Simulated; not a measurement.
# Ba2MnMoO6, r2SCAN: a self-consistent calculation at fixed positions

Program: an electronic-structure code (development build), plane waves with its own PAW datasets. The cell is a crystal's, with a point defect. It was generated, and needn't be a real material.

## Input

Lengths are in Å, energies in eV and positions fractional. Keys for the starting density, mixing and convergence are left out.

```yaml
crystal:
  lattice:
    - [0.23922, 3.964084, 3.998828]
    - [4.0901, 0.039863, 4.198185]
    - [4.056962, 4.130304, 0.073]
  atoms:
    - { symbol: Ba, position: [0.257012, 0.243267, 0.249417] }
    - { symbol: Ba, position: [0.748354, 0.744752, 0.750146] }
    - { symbol: Mn, position: [0.993341, 0.011429, 0.999674] }
    - { symbol: Mo, position: [0.499411, 0.501238, 0.492744] }
    - { symbol: O, position: [0.726563, 0.273235, 0.267292] }
    - { symbol: O, position: [0.275087, 0.72744, 0.268424] }
    - { symbol: O, position: [0.271511, 0.726745, 0.72748] }
    - { symbol: O, position: [0.722095, 0.273295, 0.732018] }
    - { symbol: O, position: [0.282981, 0.26499, 0.723297] }
    - { symbol: O, position: [0.719898, 0.722286, 0.285746] }
kpoints:
  mp_grid: { grid: [4, 4, 4], shift: [0.0, 0.5, 0.0] }
magnetization:
  spin_polarized: true
scf:
  occupations: { method: cold, width: 0.0587 }
hamiltonian:
  pseudopotentials: { kind: paw }
  xc: r2scan
total_charge: -1
basis:
  ecutwfc: 500
```

## Result

- Free energy: -24207.4006 eV per cell, -2420.7401 eV per atom (its zero depends on the PAW datasets)
- Energy extrapolated to zero smearing: -24207.4010 eV per cell
- Valence electrons: 86
- k-points at the start of the run: 32
- Spin: collinear
- Total spin moment of the cell: about 4.0 μB

Electrons near each atom are the smooth valence density's integral over a sphere (radii in Å: Ba 1.40, Mn 1.40, Mo 1.40, O 0.95). The spheres may overlap, only waves up to 11 Å⁻¹ are summed, and the values aren't ionic charges. The spin moments are the program's own, from other spheres that don't overlap.

| Atom | Electrons | Spin moment, μB |
|---|---|---|
| Ba 1 | 7.48 | -0.01 |
| Ba 2 | 7.48 | -0.01 |
| Mn 3 | 14.29 | 4.00 |
| Mo 4 | 15.18 | -0.30 |
| O 5 | 5.91 | 0.04 |
| O 6 | 5.88 | 0.03 |
| O 7 | 5.87 | 0.03 |
| O 8 | 5.85 | 0.04 |
| O 9 | 5.86 | 0.04 |
| O 10 | 5.88 | 0.03 |

Long-wave Fourier components of the smooth valence density, as its integral over the cell times exp(-iG·r), in electrons:

| h k l | d, Å | Re | Im |
|---|---|---|---|
| 1 1 1 | 4.770 | -2.08 | -0.80 |
| 0 1 0 | 4.702 | -2.50 | -0.88 |
| 0 0 1 | 4.652 | -2.58 | -0.36 |
| 1 0 0 | 4.401 | -3.50 | 0.47 |
| 1 1 0 | 4.053 | 22.0 | -0.79 |
| 1 0 1 | 4.021 | 21.8 | 0.93 |
| 0 1 1 | 3.943 | 21.7 | -0.95 |
| 1 2 1 | 2.929 | 15.8 | -0.92 |
| 0 1 -1 | 2.904 | 15.8 | -1.63 |
| 1 1 2 | 2.893 | 15.5 | -0.08 |
| 2 1 1 | 2.808 | 15.1 | 0.68 |
| 1 -1 0 | 2.743 | 14.4 | 0.33 |
| 1 0 -1 | 2.733 | 14.6 | 0.02 |
| 1 2 0 | 2.496 | 4.51 | -0.61 |

This state isn't known to be the ground state.
